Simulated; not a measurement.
# AuGd2Si5Al6, PBE: a self-consistent calculation at fixed positions

Program: an electronic-structure code (development build), plane waves with its own PAW datasets. The cell is a crystal's, with a point defect. It was generated, and needn't be a real material.

## Input

Lengths are in Å, energies in eV and positions fractional. Keys for the starting density, mixing and convergence are left out.

```yaml
crystal:
  lattice:
    - [4.322163, 0.018117, -0.002444]
    - [-2.145392, 3.584117, 0.201295]
    - [-2.165722, 2.121882, 17.585811]
  symmetry: { detect: false, time_reversal: true }
  atoms:
    - { symbol: Au, position: [0.945666, 0.947013, 0.003852] }
    - { symbol: Gd, position: [0.454024, 0.557367, 0.296533], spin: 7.0 }
    - { symbol: Gd, position: [0.586794, 0.45912, 0.689617], spin: 7.0 }
    - { symbol: Si, position: [0.158725, 0.87697, 0.409708] }
    - { symbol: Si, position: [0.835724, 0.122795, 0.594202] }
    - { symbol: Si, position: [0.704101, 0.274155, 0.201651] }
    - { symbol: Si, position: [0.268659, 0.780577, 0.797457] }
    - { symbol: Al, position: [0.771421, 0.230251, 0.441722] }
    - { symbol: Al, position: [0.165787, 0.819383, 0.552167] }
    - { symbol: Al, position: [0.700837, 0.305597, 0.055847] }
    - { symbol: Al, position: [0.3012, 0.68672, 0.94779] }
    - { symbol: Al, position: [0.028471, 0.940779, 0.150483] }
    - { symbol: Al, position: [0.937511, 0.052597, 0.853996] }
    - { symbol: Si, position: [0.529594, 0.486133, 0.498493] }
kpoints:
  mp_grid: { grid: [5, 5, 1], shift: [0.5, 0.5, 0.5] }
magnetization:
  spin_polarized: true
scf:
  occupations: { method: fermi_dirac, width: 0.1011 }
  lower_state_search: standard
hamiltonian:
  pseudopotentials: { kind: paw }
  xc: pbe
basis:
  ecutwfc: 420
```

## Result

- Free energy: -38219.3454 eV per cell, -2729.9532 eV per atom (its zero depends on the PAW datasets)
- Energy extrapolated to zero smearing: -38219.2231 eV per cell
- Valence electrons: 93
- k-points at the start of the run: 13
- Spin: collinear
- Total spin moment of the cell: about 14.1 μB

Electrons near each atom are the smooth valence density's integral over a sphere (radii in Å: Au 1.40, Gd 1.40, Si 1.40, Al 1.40). The spheres may overlap, only waves up to 11 Å⁻¹ are summed, and the values aren't ionic charges. The spin moments are the program's own, from other spheres that don't overlap.

| Atom | Electrons | Spin moment, μB |
|---|---|---|
| Au 1 | 18.22 | 0.00 |
| Gd 2 | 15.75 | 6.88 |
| Gd 3 | 15.76 | 6.84 |
| Si 4 | 3.56 | -0.01 |
| Si 5 | 3.51 | -0.01 |
| Si 6 | 3.47 | -0.01 |
| Si 7 | 3.34 | -0.01 |
| Al 8 | 2.59 | 0.00 |
| Al 9 | 2.46 | -0.01 |
| Al 10 | 2.30 | 0.00 |
| Al 11 | 2.13 | 0.00 |
| Al 12 | 2.13 | 0.00 |
| Al 13 | 2.03 | 0.00 |
| Si 14 | 3.55 | 0.00 |

Long-wave Fourier components of the smooth valence density, as its integral over the cell times exp(-iG·r), in electrons:

| h k l | d, Å | Re | Im |
|---|---|---|---|
| 0 0 1 | 17.439 | 2.48 | -1.12 |
| 0 0 2 | 8.720 | -1.27 | -3.07 |
| 0 0 3 | 5.813 | 31.8 | 1.93 |
| 0 0 4 | 4.360 | 20.4 | 0.00 |
| 1 0 0 | 3.719 | -7.92 | 8.19 |
| 1 -1 -1 | 3.691 | -4.98 | 4.12 |
| 1 0 -1 | 3.649 | 26.3 | 1.31 |
| 1 0 1 | 3.625 | 13.2 | 4.42 |
| 1 -1 0 | 3.621 | 27.5 | -3.12 |
| 1 -1 -2 | 3.602 | 10.4 | 1.53 |
| 0 1 1 | 3.597 | 24.0 | 4.92 |
| 0 1 0 | 3.543 | -7.62 | 5.28 |
| 0 1 2 | 3.503 | 21.2 | 4.19 |
| 0 0 5 | 3.488 | -4.93 | -6.86 |

This state isn't known to be the ground state.
